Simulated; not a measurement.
# B2Mo, r2SCAN: a self-consistent calculation at fixed positions

Program: an electronic-structure code (development build), plane waves with its own PAW datasets. The cell matches entry 1510765 of the Crystallography Open Database, at 0.989 times its volume per atom.

## Input

Lengths are in Å, energies in eV and positions fractional. Keys for the starting density, mixing and convergence are left out.

```yaml
crystal:
  lattice:
    - [2.9935305, 0.0, 0.0]
    - [-1.49676525, 2.59247372, 0.0]
    - [0.0, 0.0, 3.16079522]
  atoms:
    - { symbol: B, position: [0.3333, 0.6667, 0.5] }
    - { symbol: B, position: [0.6666, 0.3333, 0.5] }
    - { symbol: Mo, position: [0.0, 0.0, 0.0] }
kpoints:
  mp_grid: { grid: [7, 7, 6], shift: [0.0, 0.0, 0.0] }
magnetization:
  spin_polarized: false
scf:
  occupations: { method: cold, width: 0.0645 }
  lower_state_search: "off"
hamiltonian:
  pseudopotentials: { kind: paw }
  xc: r2scan
basis:
  ecutwfc: 500
```

## Result

- Free energy: -5281.4166 eV per cell, -1760.4722 eV per atom (its zero depends on the PAW datasets)
- Energy extrapolated to zero smearing: -5281.4170 eV per cell
- Valence electrons: 20
- k-points at the start of the run: 64
- Spin: not polarised

Electrons near each atom are the smooth valence density's integral over a sphere (radii in Å: B 1.15, Mo 1.40). The spheres may overlap, only waves up to 11 Å⁻¹ are summed, and the values aren't ionic charges.

| Atom | Electrons |
|---|---|
| B 1 | 3.68 |
| B 2 | 3.68 |
| Mo 3 | 13.28 |

Long-wave Fourier components of the smooth valence density, as its integral over the cell times exp(-iG·r), in electrons:

| h k l | d, Å | Re | Im |
|---|---|---|---|
| 0 0 1 | 3.161 | 5.13 | 0.00 |
| 0 1 0 | 2.592 | 5.39 | 0.00 |
| 1 0 0 | 2.592 | 5.39 | 0.00 |
| 1 -1 0 | 2.592 | 5.39 | 0.00 |
| 0 1 1 | 2.005 | 4.90 | 0.00 |
| 0 1 -1 | 2.005 | 4.90 | 0.00 |
| 1 0 1 | 2.005 | 4.90 | 0.00 |
| 1 0 -1 | 2.005 | 4.90 | 0.00 |
| 1 -1 1 | 2.005 | 4.90 | 0.00 |
| 1 -1 -1 | 2.005 | 4.90 | 0.00 |
| 0 0 2 | 1.580 | 2.81 | 0.00 |
| 1 1 0 | 1.497 | 2.22 | 0.00 |
| 1 -2 0 | 1.497 | 2.22 | 0.00 |
| 2 -1 0 | 1.497 | 2.22 | 0.00 |

This state isn't known to be the ground state.
